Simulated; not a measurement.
# YbPt3, HSE06: a self-consistent calculation at fixed positions

Program: an electronic-structure code (development build), plane waves with its own PAW datasets. The cell is a known structure type with other elements put in, then strained and with its atoms displaced. It was generated, and needn't be a real material.

## Input

Lengths are in Å, energies in eV and positions fractional. Keys for the starting density, mixing and convergence are left out.

```yaml
crystal:
  lattice:
    - [3.755955, -0.104763, -0.053144]
    - [-0.104763, 3.902779, -0.040739]
    - [-0.053144, -0.040739, 3.973042]
  atoms:
    - { symbol: Yb, position: [0.990191, 0.019153, 0.941722] }
    - { symbol: Pt, position: [0.019406, 0.531008, 0.459664] }
    - { symbol: Pt, position: [0.505459, 0.065852, 0.463851] }
    - { symbol: Pt, position: [0.561362, 0.508531, 0.016522] }
kpoints:
  mp_grid: { grid: [3, 3, 3], shift: [0, 0, 0] }
magnetization:
  spin_polarized: false
scf:
  occupations: { method: fermi_dirac, width: 0.0853 }
hamiltonian:
  pseudopotentials: { kind: paw }
  xc: hse06
basis:
  ecutwfc: 420
```

## Result

The hybrid ran on the mesh above. Its free energy and density were then corrected to a 5×5×5 mesh, by adding the change that a PBE run showed between the two meshes.

- Free energy: -51369.6200 eV per cell, -12842.4050 eV per atom (its zero depends on the PAW datasets)
- Valence electrons: 78
- k-points at the start of the run: 14
- Spin: not polarised

Electrons near each atom are the smooth valence density's integral over a sphere (radii in Å: Yb 1.40, Pt 1.40). The spheres may overlap, only waves up to 11 Å⁻¹ are summed, and the values aren't ionic charges.

| Atom | Electrons |
|---|---|
| Yb 1 | 22.82 |
| Pt 2 | 17.48 |
| Pt 3 | 17.46 |
| Pt 4 | 17.53 |

Long-wave Fourier components of the smooth valence density, as the integral over the cell of the density times exp(-iG·r), in electrons:

| h k l | d, Å | Re | Im |
|---|---|---|---|
| 0 0 1 | 3.971 | 5.08 | -0.92 |
| 0 1 0 | 3.898 | 4.67 | -4.31 |
| 1 0 0 | 3.751 | 6.48 | 4.90 |
| 0 1 -1 | 2.813 | 4.81 | -6.25 |
| 1 -1 0 | 2.780 | 5.57 | -4.92 |
| 1 0 -1 | 2.766 | 5.68 | -0.80 |
| 0 1 1 | 2.752 | 5.43 | 7.80 |
| 1 0 1 | 2.689 | 5.28 | 11.6 |
| 1 1 0 | 2.631 | 6.11 | 2.14 |
| 1 -1 -1 | 2.283 | 36.5 | -4.48 |
| 1 -1 1 | 2.272 | 32.4 | 10.7 |
| 1 1 -1 | 2.229 | 31.6 | -16.8 |
| 1 1 1 | 2.159 | 32.7 | -1.92 |
| 0 0 2 | 1.986 | 26.1 | 12.3 |

This state isn't known to be the ground state.
